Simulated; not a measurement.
# RhLiSb2, PBE: a self-consistent calculation at fixed positions

Program: an electronic-structure code (development build), plane waves with its own PAW datasets. The cell is a known structure type with other elements put in, at an estimated volume. It was generated, and needn't be a real material.

## Input

Lengths are in Å, energies in eV and positions fractional. Keys for the starting density, mixing and convergence are left out.

```yaml
crystal:
  lattice:
    - [3.85108249, 0.0, 0.0]
    - [-1.92554175, 3.33513946, 0.0]
    - [-1.92554175, 1.11171282, 6.07842456]
  atoms:
    - { symbol: Rh, position: [0.0, 0.0, 0.0] }
    - { symbol: Li, position: [0.5, 0.5, 0.5] }
    - { symbol: Sb, position: [0.25, 0.75, 0.75] }
    - { symbol: Sb, position: [0.75, 0.25, 0.25] }
kpoints:
  mp_grid: { grid: [6, 6, 3], shift: [0.5, 0.5, 0.0] }
magnetization:
  spin_polarized: false
scf:
  occupations: { method: fermi_dirac }
  lower_state_search: "off"
hamiltonian:
  pseudopotentials: { kind: paw }
  xc: pbe
basis:
  ecutwfc: 420
```

## Result

- Free energy: -19577.3154 eV per cell, -4894.3288 eV per atom (its zero depends on the PAW datasets)
- Energy extrapolated to zero smearing: -19577.2778 eV per cell
- Valence electrons: 50
- k-points at the start of the run: 33
- Spin: not polarised

Electrons near each atom are the smooth valence density's integral over a sphere (radii in Å: Rh 1.40, Li 1.40, Sb 1.40). The spheres may overlap, only waves up to 11 Å⁻¹ are summed, and the values aren't ionic charges.

| Atom | Electrons |
|---|---|
| Rh 1 | 16.36 |
| Li 2 | 2.98 |
| Sb 3 | 13.17 |
| Sb 4 | 13.17 |

Long-wave Fourier components of the smooth valence density, as its integral over the cell times exp(-iG·r), in electrons:

| h k l | d, Å | Re | Im |
|---|---|---|---|
| 0 0 1 | 6.078 | 12.5 | 0.00 |
| 0 1 0 | 3.281 | 9.61 | 0.00 |
| 1 0 0 | 3.281 | 9.61 | 0.00 |
| 1 -1 -1 | 3.281 | 9.61 | 0.00 |
| 0 1 1 | 3.132 | -5.37 | 0.00 |
| 1 0 -1 | 3.132 | -5.37 | 0.00 |
| 1 -1 0 | 3.132 | -5.38 | 0.00 |
| 0 0 2 | 3.039 | -5.16 | 0.00 |
| 0 1 -1 | 2.692 | 27.4 | 0.00 |
| 1 0 1 | 2.692 | 27.4 | 0.00 |
| 1 -1 -2 | 2.692 | 27.4 | 0.00 |
| 0 1 2 | 2.461 | 7.20 | 0.00 |
| 1 0 -2 | 2.461 | 7.20 | 0.00 |
| 1 -1 1 | 2.461 | 7.20 | 0.00 |

This state isn't known to be the ground state.
